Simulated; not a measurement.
# Si3LaCo, PBE: a self-consistent calculation at fixed positions

Program: an electronic-structure code (development build), plane waves with its own PAW datasets. The cell is a known structure type with other elements put in, then strained and with its atoms displaced. It was generated, and needn't be a real material.

## Input

Lengths are in Å, energies in eV and positions fractional. Keys for the starting density, mixing and convergence are left out.

```yaml
crystal:
  lattice:
    - [0.042952, 4.274059, 0.018343]
    - [4.199881, 0.042952, 0.034659]
    - [2.082102, 2.137699, -4.717092]
  atoms:
    - { symbol: Si, position: [0.735181, 0.783194, 0.44609] }
    - { symbol: La, position: [0.348487, 0.332389, 0.358958] }
    - { symbol: Si, position: [0.638016, 0.098989, 0.796952] }
    - { symbol: Si, position: [0.045203, 0.620466, 0.767493] }
    - { symbol: Co, position: [0.997958, 0.0033, 0.96525] }
kpoints:
  mp_grid: { grid: [5, 5, 4], shift: [0.5, 0.0, 0.0] }
magnetization:
  spin_polarized: false
scf:
  occupations: { method: fermi_dirac }
  lower_state_search: "off"
hamiltonian:
  pseudopotentials: { kind: paw }
  xc: pbe
basis:
  ecutwfc: 420
```

## Result

- Free energy: -13285.8745 eV per cell, -2657.1749 eV per atom (its zero depends on the PAW datasets)
- Energy extrapolated to zero smearing: -13285.8405 eV per cell
- Valence electrons: 40
- k-points at the start of the run: 51
- Spin: not polarised

Electrons near each atom are the smooth valence density's integral over a sphere (radii in Å: Si 1.40, La 1.40, Co 1.39). The spheres may overlap, only waves up to 11 Å⁻¹ are summed, and the values aren't ionic charges.

| Atom | Electrons |
|---|---|
| Si 1 | 3.56 |
| La 2 | 8.42 |
| Si 3 | 3.73 |
| Si 4 | 3.62 |
| Co 5 | 17.36 |

Long-wave Fourier components of the smooth valence density, as its integral over the cell times exp(-iG·r), in electrons:

| h k l | d, Å | Re | Im |
|---|---|---|---|
| 0 0 1 | 4.743 | 8.77 | 1.66 |
| 1 0 0 | 3.909 | 11.2 | -1.79 |
| 1 0 1 | 3.884 | 12.1 | 8.19 |
| 0 1 0 | 3.863 | 11.8 | -3.30 |
| 0 1 1 | 3.816 | 12.1 | 6.23 |
| 1 1 1 | 3.026 | 15.3 | 1.71 |
| 1 -1 0 | 2.965 | 15.5 | 0.14 |
| 1 1 0 | 2.572 | 9.36 | 3.81 |
| 1 0 -1 | 2.552 | 14.2 | -2.83 |
| 0 1 -1 | 2.546 | 13.8 | -2.88 |
| 1 0 2 | 2.532 | 12.0 | 4.00 |
| 1 1 2 | 2.530 | 7.51 | 1.87 |
| 1 -1 1 | 2.521 | 8.52 | -0.36 |
| 1 -1 -1 | 2.508 | 8.81 | 1.22 |

This state isn't known to be the ground state.
